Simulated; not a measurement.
# Sr2Ag2As2, a composed functional: a self-consistent calculation at fixed positions

Program: an electronic-structure code (development build), plane waves with its own PAW datasets. The cell is a slab in vacuum. It was generated, and needn't be a real material.

## Input

Lengths are in Å, energies in eV and positions fractional. Keys for the starting density, mixing and convergence are left out.

```yaml
crystal:
  lattice:
    - [4.426737, 0.0, 0.0]
    - [-2.099119, -3.927616, 0.0]
    - [0.0, 0.0, 20.955731]
  atoms:
    - { symbol: Sr, position: [0.008399, 0.042413, 0.045192] }
    - { symbol: Sr, position: [0.90693, 0.026986, 0.253623] }
    - { symbol: Ag, position: [0.595667, 0.415911, 0.347193] }
    - { symbol: Ag, position: [0.343024, 0.756089, 0.15292] }
    - { symbol: As, position: [0.612477, 0.299322, 0.15598] }
    - { symbol: As, position: [0.243094, 0.64578, 0.347875] }
kpoints:
  mp_grid: { grid: [5, 5, 1], shift: [0.0, 0.5, 0.0] }
magnetization:
  spin_polarized: false
scf:
  occupations: { method: fermi_dirac }
  lower_state_search: "off"
hamiltonian:
  pseudopotentials: { kind: paw }
  xc: { exchange: { rpbe: 0.52, rpw86: 0.48 }, correlation: lyp }
basis:
  ecutwfc: 420
```

## Result

- Free energy: -32107.5223 eV per cell, -5351.2537 eV per atom (its zero depends on the PAW datasets)
- Energy extrapolated to zero smearing: -32107.4527 eV per cell
- Valence electrons: 88
- k-points at the start of the run: 13
- Spin: not polarised

Electrons near each atom are the smooth valence density's integral over a sphere (radii in Å: Sr 1.40, Ag 1.40, As 1.40). The spheres may overlap, only waves up to 11 Å⁻¹ are summed, and the values aren't ionic charges.

| Atom | Electrons |
|---|---|
| Sr 1 | 7.96 |
| Sr 2 | 8.09 |
| Ag 3 | 18.26 |
| Ag 4 | 18.40 |
| As 5 | 14.46 |
| As 6 | 14.22 |

Long-wave Fourier components of the smooth valence density, as its integral over the cell times exp(-iG·r), in electrons:

| h k l | d, Å | Re | Im |
|---|---|---|---|
| 0 0 1 | 20.956 | 8.76 | -67.9 |
| 0 0 2 | 10.478 | -24.3 | -4.27 |
| 0 0 3 | 6.985 | 5.60 | -13.5 |
| 0 0 4 | 5.239 | -34.1 | -6.33 |
| 0 0 5 | 4.191 | 1.45 | 41.5 |
| 0 1 0 | 3.928 | -11.3 | 2.84 |
| 1 0 0 | 3.904 | -17.8 | -5.03 |
| 0 1 1 | 3.860 | 17.7 | 10.8 |
| 0 1 -1 | 3.860 | 12.1 | -11.6 |
| 1 0 1 | 3.838 | -0.77 | 15.7 |
| 1 0 -1 | 3.838 | 5.71 | -18.0 |
| 1 -1 0 | 3.808 | -10.3 | -4.40 |
| 1 -1 1 | 3.747 | -6.14 | 13.7 |
| 1 -1 -1 | 3.747 | 1.21 | -7.56 |

This state isn't known to be the ground state.
